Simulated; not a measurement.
# Tl3La3Mg3, a composed functional: a self-consistent calculation at fixed positions

Program: an electronic-structure code (development build), plane waves with its own PAW datasets. The cell is a known structure type with other elements put in, at an estimated volume. It was generated, and needn't be a real material.

## Input

Lengths are in Å, energies in eV and positions fractional. Keys for the starting density, mixing and convergence are left out.

```yaml
crystal:
  lattice:
    - [3.828466, 6.631096, 0.0]
    - [-3.828466, 6.631096, 0.0]
    - [0.0, 0.0, 4.69235]
  atoms:
    - { symbol: Tl, position: [0.3333, 0.3334, 0.5] }
    - { symbol: Tl, position: [0.6667, 0.6666, 0.5] }
    - { symbol: Tl, position: [0.0, 0.0, 0.0] }
    - { symbol: La, position: [0.57295, 0.42705, 0.0] }
    - { symbol: La, position: [0.42705, 0.0, 0.0] }
    - { symbol: La, position: [0.0, 0.57295, 0.0] }
    - { symbol: Mg, position: [0.2437, 0.7563, 0.5] }
    - { symbol: Mg, position: [0.7563, 0.0, 0.5] }
    - { symbol: Mg, position: [0.0, 0.2437, 0.5] }
kpoints:
  mp_grid: { grid: [3, 3, 4], shift: [0.0, 0.0, 0.0] }
magnetization:
  spin_polarized: false
scf:
  occupations: { method: fermi_dirac, width: 0.0129 }
  lower_state_search: "off"
hamiltonian:
  pseudopotentials: { kind: paw }
  xc:
    exchange: { pbe: { weight: 1.0, kappa: 1.299, mu: 0.2541 } }
    correlation: lyp
basis:
  ecutwfc: 420
```

## Result

- Free energy: -59165.5939 eV per cell, -6573.9549 eV per atom (its zero depends on the PAW datasets)
- Energy extrapolated to zero smearing: -59165.5926 eV per cell
- Valence electrons: 102
- k-points at the start of the run: 12
- Spin: not polarised

Electrons near each atom are the smooth valence density's integral over a sphere (radii in Å: Tl 1.40, La 1.40, Mg 1.40). The spheres may overlap, only waves up to 11 Å⁻¹ are summed, and the values aren't ionic charges.

| Atom | Electrons |
|---|---|
| Tl 1 | 11.58 |
| Tl 2 | 11.58 |
| Tl 3 | 11.52 |
| La 4 | 8.25 |
| La 5 | 8.25 |
| La 6 | 8.25 |
| Mg 7 | 8.96 |
| Mg 8 | 8.96 |
| Mg 9 | 8.96 |

Long-wave Fourier components of the smooth valence density, as its integral over the cell times exp(-iG·r), in electrons:

| h k l | d, Å | Re | Im |
|---|---|---|---|
| 0 1 0 | 6.631 | 2.86 | 0.00 |
| 1 0 0 | 6.631 | 2.88 | 0.00 |
| 1 1 0 | 6.631 | 2.88 | 0.00 |
| 0 0 1 | 4.692 | -14.3 | 0.00 |
| 0 1 1 | 3.830 | 4.47 | 0.00 |
| 0 1 -1 | 3.830 | 4.47 | 0.00 |
| 1 0 1 | 3.830 | 4.46 | 0.00 |
| 1 0 -1 | 3.830 | 4.46 | 0.00 |
| 1 1 1 | 3.830 | 4.46 | 0.00 |
| 1 1 -1 | 3.830 | 4.46 | 0.00 |
| 1 2 0 | 3.829 | 12.4 | 5.59 |
| 1 -1 0 | 3.829 | 12.4 | 5.59 |
| 2 1 0 | 3.829 | 12.3 | -5.59 |
| 0 2 0 | 3.316 | 2.89 | 0.00 |

This state isn't known to be the ground state.
